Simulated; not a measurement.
# Cl4I4Ca4Mn3Rh3As3, PBE +U: a self-consistent calculation at fixed positions

Program: an electronic-structure code (development build), plane waves with its own PAW datasets. The cell is a stack of two films. It was generated, and needn't be a real material.

## Input

Lengths are in Å, energies in eV and positions fractional. Keys for the starting density, mixing and convergence are left out.

```yaml
crystal:
  lattice:
    - [7.262887, 0.001726, 0.001074]
    - [0.000978, 4.120242, -0.001002]
    - [0.002375, -0.003908, 16.077818]
  atoms:
    - { symbol: Cl, position: [0.920848, 0.728172, 0.255204] }
    - { symbol: Cl, position: [0.924703, 0.727816, 0.59865] }
    - { symbol: Cl, position: [0.624659, 0.218998, 0.085429] }
    - { symbol: Cl, position: [0.627008, 0.212822, 0.426626] }
    - { symbol: I, position: [0.273135, 0.226439, 0.254261] }
    - { symbol: I, position: [0.272683, 0.224207, 0.596248] }
    - { symbol: I, position: [0.27899, 0.723669, 0.085842] }
    - { symbol: I, position: [0.273411, 0.717563, 0.426677] }
    - { symbol: Ca, position: [0.466538, 0.718059, 0.257027] }
    - { symbol: Ca, position: [0.469471, 0.719391, 0.59706] }
    - { symbol: Ca, position: [0.075774, 0.219892, 0.084754] }
    - { symbol: Ca, position: [0.076925, 0.224497, 0.42607] }
    - { symbol: Mn, position: [0.21558, 0.66061, 0.816643], spin: 4.5 }
    - { symbol: Mn, position: [0.715044, 0.651321, 0.77484], spin: 4.5 }
    - { symbol: Mn, position: [0.585691, 0.660251, 0.939206], spin: 4.5 }
    - { symbol: Rh, position: [0.377406, 0.171464, 0.727797], spin: 1.0 }
    - { symbol: Rh, position: [0.88566, 0.172231, 0.866964], spin: 1.0 }
    - { symbol: Rh, position: [0.257619, 0.16339, 0.93902], spin: 1.0 }
    - { symbol: As, position: [0.002299, 0.651514, 0.936421] }
    - { symbol: As, position: [0.005574, 0.168503, 0.750452] }
    - { symbol: As, position: [0.502121, 0.164492, 0.842201] }
kpoints:
  mp_grid: { grid: [3, 5, 2], shift: [0.5, 0.0, 0.0] }
magnetization:
  spin_polarized: true
scf:
  occupations: { method: fermi_dirac, width: 0.0157 }
hamiltonian:
  pseudopotentials: { kind: paw }
  xc: pbe
  hubbard:
    sites: [{ species: Mn, l: d, u_eff: 5.25 }]
    projectors: all-electron-ortho-atomic
basis:
  ecutwfc: 420
```

## Result

- Free energy: -87110.2934 eV per cell, -4148.1092 eV per atom (its zero depends on the PAW datasets)
- Energy extrapolated to zero smearing: -87110.2912 eV per cell
- Valence electrons: 277
- k-points at the start of the run: 16
- Spin: collinear

Electrons near each atom are the smooth valence density's integral over a sphere (radii in Å: Cl 1.28, I 1.40, Ca 1.40, Mn 1.40, Rh 1.40, As 1.40). The spheres may overlap, only waves up to 11 Å⁻¹ are summed, and the values aren't ionic charges. The spin moments are the program's own, from other spheres that don't overlap.

| Atom | Electrons | Spin moment, μB |
|---|---|---|
| Cl 1 | 6.18 | 0.00 |
| Cl 2 | 6.16 | 0.01 |
| Cl 3 | 6.18 | 0.01 |
| Cl 4 | 6.18 | 0.00 |
| I 5 | 15.47 | 0.00 |
| I 6 | 15.68 | 0.01 |
| I 7 | 15.40 | 0.01 |
| I 8 | 15.46 | 0.00 |
| Ca 9 | 8.79 | 0.00 |
| Ca 10 | 8.84 | 0.01 |
| Ca 11 | 8.85 | 0.01 |
| Ca 12 | 8.76 | 0.00 |
| Mn 13 | 14.04 | 4.27 |
| Mn 14 | 13.79 | 4.54 |
| Mn 15 | 13.76 | 4.49 |
| Rh 16 | 17.03 | -0.03 |
| Rh 17 | 16.71 | 0.04 |
| Rh 18 | 16.32 | -0.01 |
| As 19 | 14.26 | -0.04 |
| As 20 | 14.50 | -0.03 |
| As 21 | 14.91 | -0.03 |

Long-wave Fourier components of the smooth valence density, as its integral over the cell times exp(-iG·r), in electrons:

| h k l | d, Å | Re | Im |
|---|---|---|---|
| 0 0 1 | 16.078 | 38.5 | 55.6 |
| 0 0 2 | 8.039 | -14.7 | 40.3 |
| 1 0 0 | 7.263 | -7.03 | -67.0 |
| 1 0 1 | 6.620 | -6.30 | 11.0 |
| 1 0 -1 | 6.618 | 21.6 | 7.45 |
| 1 0 2 | 5.390 | -7.46 | 2.06 |
| 1 0 -2 | 5.388 | 20.1 | -15.1 |
| 0 0 3 | 5.359 | -17.4 | 5.56 |
| 1 0 3 | 4.313 | -5.12 | -15.4 |
| 1 0 -3 | 4.312 | -1.33 | -2.94 |
| 0 1 0 | 4.120 | 4.26 | -15.6 |
| 0 0 4 | 4.019 | -3.23 | -2.56 |
| 0 1 -1 | 3.992 | -19.4 | -4.43 |
| 0 1 1 | 3.991 | 14.3 | 8.75 |

This state isn't known to be the ground state.
